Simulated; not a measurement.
# BaDy2CoO5, PBE: a self-consistent calculation at fixed positions

Program: an electronic-structure code (development build), plane waves with its own PAW datasets. The cell is strained, with displaced atoms. It was generated, and needn't be a real material.

## Input

Lengths are in Å, energies in eV and positions fractional. Keys for the starting density, mixing and convergence are left out.

```yaml
crystal:
  lattice:
    - [0.015675, 5.696469, -0.009361]
    - [3.681645, 0.010151, 0.008956]
    - [1.834929, 2.862605, -5.613265]
  atoms:
    - { symbol: Ba, position: [0.010702, 0.016239, 0.995831] }
    - { symbol: Dy, position: [0.699282, 0.209292, 0.590251] }
    - { symbol: Dy, position: [0.299218, 0.797131, 0.404648] }
    - { symbol: Co, position: [0.503121, 0.508752, 0.992161] }
    - { symbol: O, position: [0.478897, 0.007294, 0.004392] }
    - { symbol: O, position: [0.103759, 0.330358, 0.297289] }
    - { symbol: O, position: [0.581012, 0.372032, 0.301157] }
    - { symbol: O, position: [0.892069, 0.656868, 0.704073] }
    - { symbol: O, position: [0.451459, 0.665893, 0.690824] }
kpoints:
  mp_grid: { grid: [4, 5, 3], shift: [0.0, 0.5, 0.5] }
magnetization:
  spin_polarized: false
scf:
  occupations: { method: fermi_dirac }
  lower_state_search: "off"
hamiltonian:
  pseudopotentials: { kind: paw }
  xc: pbe
basis:
  ecutwfc: 420
```

## Result

- Free energy: -35125.9524 eV per cell, -3902.8836 eV per atom (its zero depends on the PAW datasets)
- Energy extrapolated to zero smearing: -35125.2068 eV per cell
- Valence electrons: 97
- k-points at the start of the run: 31
- Spin: not polarised

Electrons near each atom are the smooth valence density's integral over a sphere (radii in Å: Ba 1.40, Dy 1.40, Co 1.39, O 0.95). The spheres may overlap, only waves up to 11 Å⁻¹ are summed, and the values aren't ionic charges.

| Atom | Electrons |
|---|---|
| Ba 1 | 7.39 |
| Dy 2 | 18.22 |
| Dy 3 | 18.14 |
| Co 4 | 17.37 |
| O 5 | 5.81 |
| O 6 | 5.66 |
| O 7 | 5.67 |
| O 8 | 5.65 |
| O 9 | 5.70 |

Long-wave Fourier components of the smooth valence density, as the integral over the cell of the density times exp(-iG·r), in electrons:

| h k l | d, Å | Re | Im |
|---|---|---|---|
| 0 0 1 | 5.613 | -7.57 | 0.23 |
| 1 0 1 | 5.087 | -24.3 | -2.14 |
| 1 0 0 | 5.073 | -25.5 | 0.24 |
| 0 1 0 | 3.503 | -7.50 | 0.41 |
| 0 1 1 | 3.493 | -7.62 | -0.38 |
| 1 0 2 | 3.132 | 7.33 | -0.93 |
| 1 0 -1 | 3.123 | 9.64 | -0.31 |
| 1 1 1 | 3.100 | -13.5 | -1.47 |
| 1 -1 0 | 3.084 | -10.9 | -0.89 |
| 2 0 1 | 2.848 | 27.1 | 2.69 |
| 0 0 2 | 2.807 | 15.0 | 1.15 |
| 1 1 0 | 2.716 | 29.3 | -4.07 |
| 1 1 2 | 2.711 | 30.2 | 1.92 |
| 1 -1 1 | 2.710 | 29.9 | 0.75 |

This state isn't known to be the ground state. Spin polarisation was switched off, and a magnetic state may lie much lower.
